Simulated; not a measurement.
# InNGd3, revPBE +U: a self-consistent calculation at fixed positions

Program: an electronic-structure code (development build), plane waves with its own PAW datasets. The cell is a known structure type with other elements put in, at an estimated volume. It was generated, and needn't be a real material.

## Input

Lengths are in Å, energies in eV and positions fractional. Keys for the starting density, mixing and convergence are left out.

```yaml
crystal:
  lattice:
    - [4.904889, 0.0, 0.0]
    - [0.0, 4.904889, 0.0]
    - [0.0, 0.0, 4.904889]
  atoms:
    - { symbol: In, position: [0.0, 0.0, 0.0] }
    - { symbol: "N", position: [0.5, 0.5, 0.5] }
    - { symbol: Gd, position: [0.5, 0.5, 0.0], spin: 7.0 }
    - { symbol: Gd, position: [0.0, 0.5, 0.5], spin: 7.0 }
    - { symbol: Gd, position: [0.5, 0.0, 0.5], spin: 7.0 }
kpoints:
  mp_grid: { grid: [4, 4, 4], shift: [0.0, 0.0, 0.0] }
magnetization:
  spin_polarized: true
scf:
  occupations: { method: fermi_dirac, width: 0.016 }
hamiltonian:
  pseudopotentials: { kind: paw }
  xc: revpbe
  hubbard:
    projectors: all-electron-ortho-atomic
    sites:
      - { species: Gd, l: f, u_eff: 4.15 }
      - { species: "N", l: p, u_eff: 0.0 }
    v: [{ species: [Gd, "N"], l: [f, p], v: 0.21, r_cut: 2.943 }]
basis:
  ecutwfc: 420
```

## Result

- Free energy: -34013.1774 eV per cell, -6802.6355 eV per atom (its zero depends on the PAW datasets)
- Energy extrapolated to zero smearing: -34013.1759 eV per cell
- Valence electrons: 72
- k-points at the start of the run: 10
- Spin: collinear
- Total spin moment of the cell: about 21.6 μB

Electrons near each atom are the smooth valence density's integral over a sphere (radii in Å: In 1.40, N 1.02, Gd 1.40). The spheres may overlap, only waves up to 11 Å⁻¹ are summed, and the values aren't ionic charges. The spin moments are the program's own, from other spheres that don't overlap.

| Atom | Electrons | Spin moment, μB |
|---|---|---|
| In 1 | 11.51 | -0.11 |
| N 2 | 4.84 | -0.13 |
| Gd 3 | 15.75 | 6.97 |
| Gd 4 | 15.75 | 6.97 |
| Gd 5 | 15.75 | 6.97 |

Long-wave Fourier components of the smooth valence density, as its integral over the cell times exp(-iG·r), in electrons:

| h k l | d, Å | Re | Im |
|---|---|---|---|
| 0 0 1 | 4.905 | -8.12 | 0.00 |
| 0 1 0 | 4.905 | -8.12 | 0.00 |
| 1 0 0 | 4.905 | -8.12 | 0.00 |
| 0 1 1 | 3.468 | 0.78 | 0.00 |
| 0 1 -1 | 3.468 | 0.78 | 0.00 |
| 1 0 1 | 3.468 | 0.78 | 0.00 |
| 1 0 -1 | 3.468 | 0.78 | 0.00 |
| 1 1 0 | 3.468 | 0.78 | 0.00 |
| 1 -1 0 | 3.468 | 0.78 | 0.00 |
| 1 1 1 | 2.832 | 33.3 | 0.00 |
| 1 1 -1 | 2.832 | 33.3 | 0.00 |
| 1 -1 1 | 2.832 | 33.3 | 0.00 |
| 1 -1 -1 | 2.832 | 33.3 | 0.00 |
| 0 0 2 | 2.452 | 34.5 | 0.00 |

This state isn't known to be the ground state.
